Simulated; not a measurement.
# Cu2Bi4O8Pd, r2SCAN: a self-consistent calculation at fixed positions

Program: an electronic-structure code (development build), plane waves with its own PAW datasets. The cell is a crystal's, with a point defect. It was generated, and needn't be a real material.

## Input

Lengths are in Å, energies in eV and positions fractional. Keys for the starting density, mixing and convergence are left out.

```yaml
crystal:
  lattice:
    - [0.002655, 0.00959, 6.045137]
    - [4.516148, -4.475234, 3.017508]
    - [4.491128, 4.452869, -3.013633]
  atoms:
    - { symbol: Cu, position: [0.179454, 0.0047, 0.002007], spin: 1.0 }
    - { symbol: Cu, position: [0.676876, 0.013774, 0.994818], spin: -1.0 }
    - { symbol: Bi, position: [0.374135, 0.840377, 0.53088] }
    - { symbol: Bi, position: [0.177302, 0.498936, 0.855959] }
    - { symbol: Bi, position: [0.640595, 0.169844, 0.482717] }
    - { symbol: Bi, position: [0.801856, 0.476118, 0.143599] }
    - { symbol: O, position: [0.820586, 0.919788, 0.281971] }
    - { symbol: O, position: [0.752208, 0.708286, 0.868506] }
    - { symbol: O, position: [0.448581, 0.084488, 0.744487] }
    - { symbol: O, position: [0.548201, 0.333545, 0.098611] }
    - { symbol: O, position: [0.248078, 0.103898, 0.295386] }
    - { symbol: O, position: [0.389679, 0.72253, 0.137614] }
    - { symbol: O, position: [0.034938, 0.902975, 0.712851] }
    - { symbol: O, position: [0.964077, 0.316317, 0.889075] }
    - { symbol: Pd, position: [0.200751, 0.563713, 0.498945], spin: 1.0 }
kpoints:
  mp_grid: { grid: [4, 3, 3], shift: [0.5, 0.0, 0.0] }
magnetization:
  spin_polarized: true
scf:
  occupations: { method: fermi_dirac }
hamiltonian:
  pseudopotentials: { kind: paw }
  xc: r2scan
total_charge: 1
basis:
  ecutwfc: 500
```

## Result

- Free energy: -74439.4768 eV per cell, -4962.6318 eV per atom (its zero depends on the PAW datasets)
- Energy extrapolated to zero smearing: -74439.4283 eV per cell
- Valence electrons: 163
- k-points at the start of the run: 18
- Spin: collinear
- Total spin moment of the cell: about -0.9 μB

Electrons near each atom are the smooth valence density's integral over a sphere (radii in Å: Cu 1.40, Bi 1.40, O 0.95, Pd 1.40). The spheres may overlap, only waves up to 11 Å⁻¹ are summed, and the values aren't ionic charges. The spin moments are the program's own, from other spheres that don't overlap.

| Atom | Electrons | Spin moment, μB |
|---|---|---|
| Cu 1 | 18.68 | -0.27 |
| Cu 2 | 19.25 | -0.34 |
| Bi 3 | 12.64 | 0.00 |
| Bi 4 | 12.63 | 0.00 |
| Bi 5 | 12.50 | 0.00 |
| Bi 6 | 12.67 | 0.00 |
| O 7 | 5.55 | -0.02 |
| O 8 | 5.53 | -0.06 |
| O 9 | 5.73 | -0.04 |
| O 10 | 5.71 | -0.04 |
| O 11 | 5.57 | -0.04 |
| O 12 | 5.54 | -0.06 |
| O 13 | 5.51 | -0.02 |
| O 14 | 5.57 | -0.01 |
| Pd 15 | 17.28 | 0.00 |

Long-wave Fourier components of the smooth valence density, as its integral over the cell times exp(-iG·r), in electrons:

| h k l | d, Å | Re | Im |
|---|---|---|---|
| 0 1 0 | 6.360 | 19.7 | 2.67 |
| 0 0 1 | 6.329 | 22.1 | 1.72 |
| 1 1 0 | 5.021 | -0.37 | 11.7 |
| 1 0 -1 | 5.017 | -3.05 | 11.3 |
| 1 0 0 | 5.015 | -3.55 | -12.1 |
| 1 1 -1 | 5.000 | 2.00 | -10.3 |
| 0 1 1 | 4.504 | 9.90 | -8.09 |
| 0 1 -1 | 4.469 | 17.9 | -9.79 |
| 1 -1 -1 | 3.354 | 25.3 | -3.19 |
| 1 2 0 | 3.352 | 10.1 | -3.55 |
| 1 1 1 | 3.347 | -17.0 | -25.0 |
| 1 -1 0 | 3.346 | -26.5 | 3.37 |
| 1 0 -2 | 3.341 | -14.2 | -21.5 |
| 1 2 -1 | 3.338 | -14.5 | 4.73 |

This state isn't known to be the ground state.
